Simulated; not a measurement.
# Sr2Cd6Se4, r2SCAN: a self-consistent calculation at fixed positions

Program: an electronic-structure code (development build), plane waves with its own PAW datasets. The cell is a known structure type with other elements put in, at an estimated volume. It was generated, and needn't be a real material.

## Input

Lengths are in Å, energies in eV and positions fractional. Keys for the starting density, mixing and convergence are left out.

```yaml
crystal:
  lattice:
    - [0.0, 4.38735, 0.0]
    - [8.269873, -2.193675, 0.0]
    - [3.455149, 0.0, -8.296379]
  atoms:
    - { symbol: Sr, position: [0.1369, 0.2738, 0.9542] }
    - { symbol: Sr, position: [0.8631, 0.7262, 0.0458] }
    - { symbol: Cd, position: [0.5903, 0.1806, 0.3615] }
    - { symbol: Cd, position: [0.4097, 0.8194, 0.6385] }
    - { symbol: Se, position: [0.522, 0.044, 0.7704] }
    - { symbol: Se, position: [0.478, 0.956, 0.2296] }
    - { symbol: Cd, position: [0.0566, 0.1132, 0.6005] }
    - { symbol: Cd, position: [0.9434, 0.8868, 0.3995] }
    - { symbol: Se, position: [0.1945, 0.389, 0.3152] }
    - { symbol: Se, position: [0.8055, 0.611, 0.6848] }
    - { symbol: Cd, position: [0.6891, 0.3782, 0.5585] }
    - { symbol: Cd, position: [0.3109, 0.6218, 0.4415] }
kpoints:
  mp_grid: { grid: [4, 3, 2], shift: [0.0, 0.0, 0.5] }
magnetization:
  spin_polarized: false
scf:
  occupations: { method: fermi_dirac, width: 0.0633 }
  lower_state_search: "off"
hamiltonian:
  pseudopotentials: { kind: paw }
  xc: r2scan
basis:
  ecutwfc: 500
```

## Result

- Free energy: -78633.9020 eV per cell, -6552.8252 eV per atom (its zero depends on the PAW datasets)
- Energy extrapolated to zero smearing: -78633.8713 eV per cell
- Valence electrons: 204
- k-points at the start of the run: 12
- Spin: not polarised

Electrons near each atom are the smooth valence density's integral over a sphere (radii in Å: Sr 1.40, Cd 1.40, Se 1.40). The spheres may overlap, only waves up to 11 Å⁻¹ are summed, and the values aren't ionic charges.

| Atom | Electrons |
|---|---|
| Sr 1 | 7.93 |
| Sr 2 | 7.93 |
| Cd 3 | 18.86 |
| Cd 4 | 18.86 |
| Se 5 | 15.18 |
| Se 6 | 15.18 |
| Cd 7 | 18.91 |
| Cd 8 | 18.91 |
| Se 9 | 15.12 |
| Se 10 | 15.12 |
| Cd 11 | 18.89 |
| Cd 12 | 18.89 |

Long-wave Fourier components of the smooth valence density, as its integral over the cell times exp(-iG·r), in electrons:

| h k l | d, Å | Re | Im |
|---|---|---|---|
| 0 0 1 | 8.296 | -81.3 | 0.00 |
| 0 1 0 | 7.634 | 20.4 | 0.00 |
| 0 1 1 | 7.153 | -4.41 | 0.00 |
| 0 1 -1 | 4.777 | 9.39 | 0.00 |
| 0 1 2 | 4.428 | -9.82 | 0.00 |
| 1 0 0 | 4.217 | -17.7 | 0.00 |
| 1 -1 0 | 4.217 | -17.7 | 0.00 |
| 0 0 2 | 4.148 | -4.16 | 0.00 |
| 0 2 1 | 4.121 | 22.1 | 0.00 |
| 1 0 1 | 3.931 | -8.88 | 0.00 |
| 1 -1 -1 | 3.931 | -8.88 | 0.00 |
| 0 2 0 | 3.817 | 0.74 | 0.00 |
| 1 0 -1 | 3.607 | 17.8 | 0.00 |
| 1 -1 1 | 3.607 | 17.8 | 0.00 |

This state isn't known to be the ground state.
